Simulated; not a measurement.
# Ba2BiAsO6, r2SCAN: a self-consistent calculation at fixed positions

Program: an electronic-structure code (development build), plane waves with its own PAW datasets. The cell is a known structure type with other elements put in, then strained and with its atoms displaced. It was generated, and needn't be a real material.

## Input

Lengths are in Å, energies in eV and positions fractional. Keys for the starting density, mixing and convergence are left out.

```yaml
crystal:
  lattice:
    - [-4.178937, 4.216585, -0.017228]
    - [4.184809, -0.011356, 4.20326]
    - [4.170296, 4.207944, 0.003157]
  atoms:
    - { symbol: Ba, position: [0.29208, 0.543989, 0.222829] }
    - { symbol: Ba, position: [0.712643, 0.475799, 0.748337] }
    - { symbol: Bi, position: [0.98852, 0.976155, 0.000114] }
    - { symbol: As, position: [0.484329, 0.002513, 0.49921] }
    - { symbol: O, position: [0.749696, 0.037792, 0.258381] }
    - { symbol: O, position: [0.276412, 0.978765, 0.261291] }
    - { symbol: O, position: [0.281435, 0.00164, 0.724042] }
    - { symbol: O, position: [0.719242, 0.964573, 0.751774] }
    - { symbol: O, position: [0.263677, 0.550344, 0.732607] }
    - { symbol: O, position: [0.753529, 0.438094, 0.267633] }
kpoints:
  mp_grid: { grid: [4, 4, 4], shift: [0.5, 0.0, 0.0] }
magnetization:
  spin_polarized: false
scf:
  occupations: { method: fermi_dirac }
  lower_state_search: "off"
hamiltonian:
  pseudopotentials: { kind: paw }
  xc: r2scan
basis:
  ecutwfc: 500
```

## Result

- Free energy: -32620.6667 eV per cell, -3262.0667 eV per atom (its zero depends on the PAW datasets)
- Energy extrapolated to zero smearing: -32620.6667 eV per cell
- Valence electrons: 86
- k-points at the start of the run: 32
- Spin: not polarised

Electrons near each atom are the smooth valence density's integral over a sphere (radii in Å: Ba 1.40, Bi 1.40, As 1.40, O 0.95). The spheres may overlap, only waves up to 11 Å⁻¹ are summed, and the values aren't ionic charges.

| Atom | Electrons |
|---|---|
| Ba 1 | 7.38 |
| Ba 2 | 7.36 |
| Bi 3 | 12.75 |
| As 4 | 15.44 |
| O 5 | 5.67 |
| O 6 | 5.72 |
| O 7 | 5.79 |
| O 8 | 5.70 |
| O 9 | 5.70 |
| O 10 | 5.74 |

Long-wave Fourier components of the smooth valence density, as its integral over the cell times exp(-iG·r), in electrons:

| h k l | d, Å | Re | Im |
|---|---|---|---|
| 1 -1 0 | 4.859 | -7.86 | -1.61 |
| 0 1 1 | 4.841 | -5.41 | 1.69 |
| 0 0 1 | 4.836 | -2.81 | -0.05 |
| 1 0 0 | 4.832 | -7.55 | -0.23 |
| 1 0 1 | 4.212 | 21.7 | 0.35 |
| 0 1 0 | 4.193 | 22.0 | 2.24 |
| 1 -1 -1 | 4.175 | 21.6 | -0.98 |
| 1 -1 1 | 2.977 | 16.0 | 4.77 |
| 2 -1 0 | 2.968 | 15.1 | 2.89 |
| 1 1 1 | 2.967 | 14.9 | 0.00 |
| 1 -2 -1 | 2.966 | 16.7 | -2.92 |
| 0 1 2 | 2.962 | 15.3 | 1.43 |
| 1 0 -1 | 2.951 | 14.8 | 3.13 |
| 2 -1 1 | 2.542 | -5.06 | -2.17 |

This state isn't known to be the ground state.
